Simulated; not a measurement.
# Te10Sc2, PBE: a self-consistent calculation at fixed positions

Program: an electronic-structure code (development build), plane waves with its own PAW datasets. The cell is a known structure type with other elements put in, then strained and with its atoms displaced. It was generated, and needn't be a real material.

## Input

Lengths are in Å, energies in eV and positions fractional. Keys for the starting density, mixing and convergence are left out.

```yaml
crystal:
  lattice:
    - [3.870834, -0.007548, -0.011105]
    - [1.949177, -6.975076, 0.027534]
    - [0.038366, 0.062695, -13.666746]
  atoms:
    - { symbol: Te, position: [0.660752, 0.671204, 0.749885] }
    - { symbol: Te, position: [0.344827, 0.331928, 0.249185] }
    - { symbol: Te, position: [0.202307, 0.583816, 0.565337] }
    - { symbol: Te, position: [0.787707, 0.419786, 0.071985] }
    - { symbol: Te, position: [0.789744, 0.420093, 0.439701] }
    - { symbol: Te, position: [0.211304, 0.584518, 0.936585] }
    - { symbol: Sc, position: [0.316332, 0.373274, 0.75187] }
    - { symbol: Sc, position: [0.69115, 0.631777, 0.251122] }
    - { symbol: Te, position: [0.929846, 0.140582, 0.852138] }
    - { symbol: Te, position: [0.079218, 0.867248, 0.347037] }
    - { symbol: Te, position: [0.067856, 0.856809, 0.149781] }
    - { symbol: Te, position: [0.917884, 0.143488, 0.651281] }
kpoints:
  mp_grid: { grid: [5, 3, 2], shift: [0.0, 0.0, 0.5] }
magnetization:
  spin_polarized: false
scf:
  occupations: { method: fermi_dirac, width: 0.0504 }
  lower_state_search: "off"
hamiltonian:
  pseudopotentials: { kind: paw }
  xc: pbe
basis:
  ecutwfc: 420
```

## Result

- Free energy: -74075.8823 eV per cell, -6172.9902 eV per atom (its zero depends on the PAW datasets)
- Energy extrapolated to zero smearing: -74075.8609 eV per cell
- Valence electrons: 182
- k-points at the start of the run: 15
- Spin: not polarised

Electrons near each atom are the smooth valence density's integral over a sphere (radii in Å: Te 1.40, Sc 1.40). The spheres may overlap, only waves up to 11 Å⁻¹ are summed, and the values aren't ionic charges.

| Atom | Electrons |
|---|---|
| Te 1 | 14.12 |
| Te 2 | 14.12 |
| Te 3 | 14.07 |
| Te 4 | 14.05 |
| Te 5 | 14.08 |
| Te 6 | 14.05 |
| Sc 7 | 9.76 |
| Sc 8 | 9.79 |
| Te 9 | 14.11 |
| Te 10 | 14.14 |
| Te 11 | 14.14 |
| Te 12 | 14.12 |

Long-wave Fourier components of the smooth valence density, as its integral over the cell times exp(-iG·r), in electrons:

| h k l | d, Å | Re | Im |
|---|---|---|---|
| 0 0 1 | 13.666 | 0.26 | -0.51 |
| 0 1 0 | 6.971 | -40.2 | 0.52 |
| 0 0 2 | 6.833 | -27.0 | -1.43 |
| 0 1 -1 | 6.233 | -12.9 | 0.64 |
| 0 1 1 | 6.186 | 13.4 | 0.32 |
| 0 1 -2 | 4.903 | -16.1 | -1.88 |
| 0 1 2 | 4.857 | -16.0 | 1.92 |
| 0 0 3 | 4.555 | -1.95 | 0.67 |
| 0 1 -3 | 3.830 | 4.15 | 0.49 |
| 0 1 3 | 3.797 | 0.93 | 1.88 |
| 1 1 0 | 3.733 | 35.3 | 0.32 |
| 1 0 0 | 3.726 | 32.7 | 0.83 |
| 1 1 1 | 3.604 | 3.56 | 0.63 |
| 1 0 1 | 3.602 | -3.94 | -0.76 |

This state isn't known to be the ground state.
